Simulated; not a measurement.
# Ba8O8, PBE +U: a self-consistent calculation at fixed positions

Program: an electronic-structure code (development build), plane waves with its own PAW datasets. The cell is a crystal's, with a point defect. It was generated, and needn't be a real material.

## Input

Lengths are in Å, energies in eV and positions fractional. Keys for the starting density, mixing and convergence are left out.

```yaml
crystal:
  lattice:
    - [0.0, 5.60473201, 5.60473201]
    - [5.60473201, 0.0, 5.60473201]
    - [5.60473201, 5.60473201, 0.0]
  atoms:
    - { symbol: Ba, position: [0.0, 0.0, 0.0] }
    - { symbol: Ba, position: [0.011267195, 0.011267195, 0.488732805] }
    - { symbol: Ba, position: [0.011267195, 0.488732805, 0.011267195] }
    - { symbol: Ba, position: [0.011267195, 0.488732805, 0.488732805] }
    - { symbol: Ba, position: [0.488732805, 0.011267195, 0.011267195] }
    - { symbol: Ba, position: [0.488732805, 0.011267195, 0.488732805] }
    - { symbol: Ba, position: [0.488732805, 0.488732805, 0.011267195] }
    - { symbol: Ba, position: [0.5, 0.5, 0.5] }
    - { symbol: O, position: [0.25, 0.25, 0.25] }
    - { symbol: O, position: [0.25, 0.25, 0.75] }
    - { symbol: O, position: [0.25, 0.75, 0.25] }
    - { symbol: O, position: [0.25, 0.75, 0.75] }
    - { symbol: O, position: [0.75, 0.25, 0.25] }
    - { symbol: O, position: [0.75, 0.25, 0.75] }
    - { symbol: O, position: [0.75, 0.75, 0.25] }
    - { symbol: O, position: [0.75, 0.75, 0.75], spin: 1.0 }
kpoints:
  mp_grid: { grid: [3, 3, 3], shift: [0.0, 0.0, 0.0] }
magnetization:
  spin_polarized: true
scf:
  occupations: { method: fermi_dirac }
hamiltonian:
  pseudopotentials: { kind: paw }
  xc: pbe
  hubbard:
    projectors: all-electron-ortho-atomic
    sites: [{ species: O, l: p, u_eff: 6.08 }]
basis:
  ecutwfc: 420
total_charge: 1
```

## Result

- Free energy: -52152.3168 eV per cell, -3259.5198 eV per atom (its zero depends on the PAW datasets)
- Energy extrapolated to zero smearing: -52152.3168 eV per cell
- Valence electrons: 127
- k-points at the start of the run: 14 (the crystal's symmetry wasn't imposed)
- Spin: collinear
- Total spin moment of the cell: about 1.0 μB

Electrons near each atom are the smooth valence density's integral over a sphere (radii in Å: Ba 1.40, O 0.95). The spheres may overlap, only waves up to 11 Å⁻¹ are summed, and the values aren't ionic charges. The spin moments are the program's own, from other spheres that don't overlap.

| Atom | Electrons | Spin moment, μB |
|---|---|---|
| Ba 1 | 7.36 | 0.00 |
| Ba 2 | 7.36 | 0.00 |
| Ba 3 | 7.36 | 0.00 |
| Ba 4 | 7.36 | 0.00 |
| Ba 5 | 7.36 | 0.00 |
| Ba 6 | 7.36 | 0.00 |
| Ba 7 | 7.36 | 0.00 |
| Ba 8 | 7.36 | 0.00 |
| O 9 | 5.71 | 0.01 |
| O 10 | 5.64 | 0.00 |
| O 11 | 5.64 | 0.00 |
| O 12 | 5.64 | 0.00 |
| O 13 | 5.64 | 0.00 |
| O 14 | 5.64 | 0.00 |
| O 15 | 5.64 | 0.00 |
| O 16 | 5.41 | 0.93 |

Long-wave Fourier components of the smooth valence density, as its integral over the cell times exp(-iG·r), in electrons:

| h k l | d, Å | Re | Im |
|---|---|---|---|
| 0 0 1 | 6.472 | 0.00 | -3.39 |
| 0 1 0 | 6.472 | 0.00 | -3.45 |
| 1 0 0 | 6.472 | 0.00 | -3.45 |
| 1 1 1 | 6.472 | 0.00 | 3.45 |
| 0 1 1 | 5.605 | 0.34 | 0.00 |
| 1 0 1 | 5.605 | 0.34 | 0.00 |
| 1 1 0 | 5.605 | 0.34 | 0.00 |
| 0 1 -1 | 3.963 | -0.04 | 0.00 |
| 1 0 -1 | 3.963 | -0.04 | 0.00 |
| 1 1 2 | 3.963 | -0.04 | 0.00 |
| 1 2 1 | 3.963 | -0.18 | 0.00 |
| 1 -1 0 | 3.963 | -0.18 | 0.00 |
| 2 1 1 | 3.963 | -0.18 | 0.00 |
| 0 1 2 | 3.380 | 0.00 | -0.43 |

This state isn't known to be the ground state.
